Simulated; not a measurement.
# V2, PBE: a self-consistent calculation at fixed positions

Program: an electronic-structure code (development build), plane waves with its own PAW datasets. The system is an isolated atom, molecule or cluster in a periodic box.

## Input

Lengths are in Å, energies in eV and positions fractional. Keys for the starting density, mixing and convergence are left out.

```yaml
crystal:
  lattice:
    - [11.201969, 0.0, 0.0]
    - [0.0, 6.033876, 0.0]
    - [0.0, 0.0, 7.472033]
  atoms:
    - { symbol: V, position: [0.185171, 0.327225, 0.166534] }
    - { symbol: V, position: [0.451742, 0.208179, 0.296983] }
kpoints:
  mp_grid: { grid: [1, 1, 1], shift: [0.0, 0.0, 0.0] }
magnetization:
  spin_polarized: false
scf:
  occupations: { method: fermi_dirac }
  lower_state_search: "off"
hamiltonian:
  pseudopotentials: { kind: paw }
  xc: pbe
basis:
  ecutwfc: 420
```

## Result

- Free energy: -5811.8016 eV per cell, -2905.9008 eV per atom (its zero depends on the PAW datasets)
- Energy extrapolated to zero smearing: -5811.3021 eV per cell
- Valence electrons: 26
- k-points at the start of the run: 1
- Spin: not polarised

Electrons near each atom are the smooth valence density's integral over a sphere (radii in Å: V 1.40). The spheres may overlap, only waves up to 11 Å⁻¹ are summed, and the values aren't ionic charges.

| Atom | Electrons |
|---|---|
| V 1 | 11.47 |
| V 2 | 11.47 |

Long-wave Fourier components of the smooth valence density, as its integral over the cell times exp(-iG·r), in electrons:

| h k l | d, Å | Re | Im |
|---|---|---|---|
| 1 0 0 | 11.202 | -7.00 | -15.3 |
| 0 0 1 | 7.472 | 2.48 | -21.5 |
| 1 0 1 | 6.216 | -7.11 | 2.32 |
| 1 0 -1 | 6.216 | 17.7 | -10.7 |
| 0 1 0 | 6.034 | -2.31 | -20.7 |
| 2 0 0 | 5.601 | 1.29 | -1.50 |
| 1 1 0 | 5.312 | -16.6 | 9.98 |
| 1 -1 0 | 5.312 | 7.45 | -2.46 |
| 0 1 1 | 4.694 | -20.7 | -0.07 |
| 0 1 -1 | 4.694 | 14.4 | -3.31 |
| 2 0 1 | 4.482 | -6.63 | -7.18 |
| 2 0 -1 | 4.482 | -5.27 | -3.57 |
| 1 1 1 | 4.330 | 5.40 | 11.9 |
| 1 1 -1 | 4.330 | -12.3 | -15.9 |

This state isn't known to be the ground state.
